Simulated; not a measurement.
# B6Ni3Er2, PBE: a self-consistent calculation at fixed positions

Program: an electronic-structure code (development build), plane waves with its own PAW datasets. The cell is strained, with displaced atoms. It was generated, and needn't be a real material.

## Input

Lengths are in Å, energies in eV and positions fractional. Keys for the starting density, mixing and convergence are left out.

```yaml
crystal:
  lattice:
    - [3.990648, 4.398025, 0.195712]
    - [3.95852, -4.369362, 0.007453]
    - [-0.091333, -0.075504, -3.442102]
  atoms:
    - { symbol: B, position: [0.336628, 0.327452, 0.518514] }
    - { symbol: B, position: [0.671263, 0.674935, 0.502581] }
    - { symbol: Ni, position: [0.000714, 0.002352, 0.518524] }
    - { symbol: B, position: [0.394101, 0.081231, 0.498548] }
    - { symbol: B, position: [0.609139, 0.921123, 0.481832] }
    - { symbol: B, position: [0.074107, 0.385086, 0.520804] }
    - { symbol: B, position: [0.932713, 0.611805, 0.513995] }
    - { symbol: Ni, position: [0.225797, 0.222223, 0.972862] }
    - { symbol: Ni, position: [0.769449, 0.772343, 0.993616] }
    - { symbol: Er, position: [0.284066, 0.72984, 0.014249] }
    - { symbol: Er, position: [0.716811, 0.262141, 0.990771] }
kpoints:
  mp_grid: { grid: [3, 3, 5], shift: [0.0, 0.5, 0.5] }
magnetization:
  spin_polarized: false
scf:
  occupations: { method: fermi_dirac }
  lower_state_search: "off"
hamiltonian:
  pseudopotentials: { kind: paw }
  xc: pbe
basis:
  ecutwfc: 420
```

## Result

- Free energy: -42629.9985 eV per cell, -3875.4544 eV per atom (its zero depends on the PAW datasets)
- Energy extrapolated to zero smearing: -42629.4255 eV per cell
- Valence electrons: 116
- k-points at the start of the run: 23
- Spin: not polarised

Electrons near each atom are the smooth valence density's integral over a sphere (radii in Å: B 1.15, Ni 1.38, Er 1.40). The spheres may overlap, only waves up to 11 Å⁻¹ are summed, and the values aren't ionic charges.

| Atom | Electrons |
|---|---|
| B 1 | 3.65 |
| B 2 | 3.69 |
| Ni 3 | 17.88 |
| B 4 | 3.43 |
| B 5 | 3.43 |
| B 6 | 3.30 |
| B 7 | 3.26 |
| Ni 8 | 18.52 |
| Ni 9 | 18.49 |
| Er 10 | 20.10 |
| Er 11 | 20.10 |

Long-wave Fourier components of the smooth valence density, as its integral over the cell times exp(-iG·r), in electrons:

| h k l | d, Å | Re | Im |
|---|---|---|---|
| 1 0 0 | 5.900 | 11.2 | 0.02 |
| 0 1 0 | 5.867 | 16.2 | -0.31 |
| 1 -1 0 | 4.380 | 14.1 | 1.02 |
| 1 1 0 | 3.970 | 9.97 | -0.28 |
| 0 0 1 | 3.436 | 35.6 | 4.64 |
| 1 0 -1 | 3.061 | -14.8 | -2.13 |
| 0 1 -1 | 2.977 | -15.4 | -1.29 |
| 0 1 1 | 2.953 | -7.07 | 2.04 |
| 2 0 0 | 2.950 | -37.7 | -0.78 |
| 0 2 0 | 2.934 | -39.9 | -2.68 |
| 1 0 1 | 2.886 | -14.6 | 2.72 |
| 1 -1 -1 | 2.762 | -14.3 | -4.24 |
| 2 -1 0 | 2.746 | 27.7 | -0.23 |
| 1 -2 0 | 2.736 | 27.1 | -0.31 |

This state isn't known to be the ground state.
